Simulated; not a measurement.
# OsFe2As2, PBE: a self-consistent calculation at fixed positions

Program: an electronic-structure code (development build), plane waves with its own PAW datasets. The cell is a known structure type with other elements put in, at an estimated volume. It was generated, and needn't be a real material.

## Input

Lengths are in Å, energies in eV and positions fractional. Keys for the starting density, mixing and convergence are left out.

```yaml
crystal:
  lattice:
    - [-2.57209871, 2.54602858, 0.0]
    - [0.0, 2.54602858, 5.5840094]
    - [2.57209871, 2.54602858, 0.0]
  atoms:
    - { symbol: Os, position: [0.0, 0.0, 0.0], spin: 2, spin_axis: [-0.53677, 0.73431, 0.41553] }
    - { symbol: Fe, position: [0.75, 0.5, 0.25], spin: 4, spin_axis: [0.28531, -0.87013, 0.40184] }
    - { symbol: Fe, position: [0.25, 0.5, 0.75], spin: 4, spin_axis: [-0.76518, 0.05594, -0.64138] }
    - { symbol: As, position: [0.6368, 0.7264, 0.6368] }
    - { symbol: As, position: [0.3632, 0.2736, 0.3632] }
kpoints:
  mp_grid: { grid: [5, 3, 5], shift: [0.0, 0.0, 0.0] }
magnetization:
  noncollinear: true
  spin_orbit: false
scf:
  occupations: { method: fermi_dirac, width: 0.0114 }
hamiltonian:
  pseudopotentials: { kind: paw }
  xc: pbe
basis:
  ecutwfc: 420
```

## Result

- Free energy: -30053.4346 eV per cell, -6010.6869 eV per atom (its zero depends on the PAW datasets)
- Energy extrapolated to zero smearing: -30053.4334 eV per cell
- Valence electrons: 78
- k-points at the start of the run: 40
- Spin: spinor wavefunctions
- Total spin moment of the cell: about (-1.3, 0.5, -0.5) μB

Electrons near each atom are the smooth valence density's integral over a sphere (radii in Å: Os 1.40, Fe 1.40, As 1.40). The spheres may overlap, only waves up to 11 Å⁻¹ are summed, and the values aren't ionic charges. The spin moments are the program's own, under a smooth weight round each atom that overlaps its neighbours', so an atom can show some of a neighbour's spin and they needn't add up to the total.

| Atom | Electrons | Spin moment (x, y, z), μB |
|---|---|---|
| Os 1 | 14.35 | -0.70, 0.30, -0.26 |
| Fe 2 | 16.67 | -0.17, 0.07, -0.06 |
| Fe 3 | 16.67 | -0.19, 0.08, -0.07 |
| As 4 | 14.74 | -0.01, 0.00, 0.00 |
| As 5 | 14.74 | -0.01, 0.00, 0.00 |

Long-wave Fourier components of the smooth valence density, as its integral over the cell times exp(-iG·r), in electrons:

| h k l | d, Å | Re | Im |
|---|---|---|---|
| 0 1 0 | 5.584 | -19.3 | 0.00 |
| 1 0 0 | 3.443 | -3.92 | 0.00 |
| 1 1 0 | 3.443 | -3.92 | 0.00 |
| 0 0 1 | 3.443 | -3.92 | 0.00 |
| 0 1 1 | 3.443 | -3.92 | 0.00 |
| 0 2 0 | 2.792 | 12.2 | 0.00 |
| 0 1 -1 | 2.595 | 23.0 | 0.00 |
| 0 2 1 | 2.595 | 23.0 | 0.00 |
| 1 2 0 | 2.595 | 23.0 | 0.00 |
| 1 -1 0 | 2.595 | 23.0 | 0.00 |
| 1 0 -1 | 2.572 | 4.65 | 0.00 |
| 1 1 1 | 2.546 | 4.57 | 0.00 |
| 1 1 -1 | 2.336 | 23.4 | 0.00 |
| 1 -1 -1 | 2.336 | 23.4 | 0.00 |

This state isn't known to be the ground state.
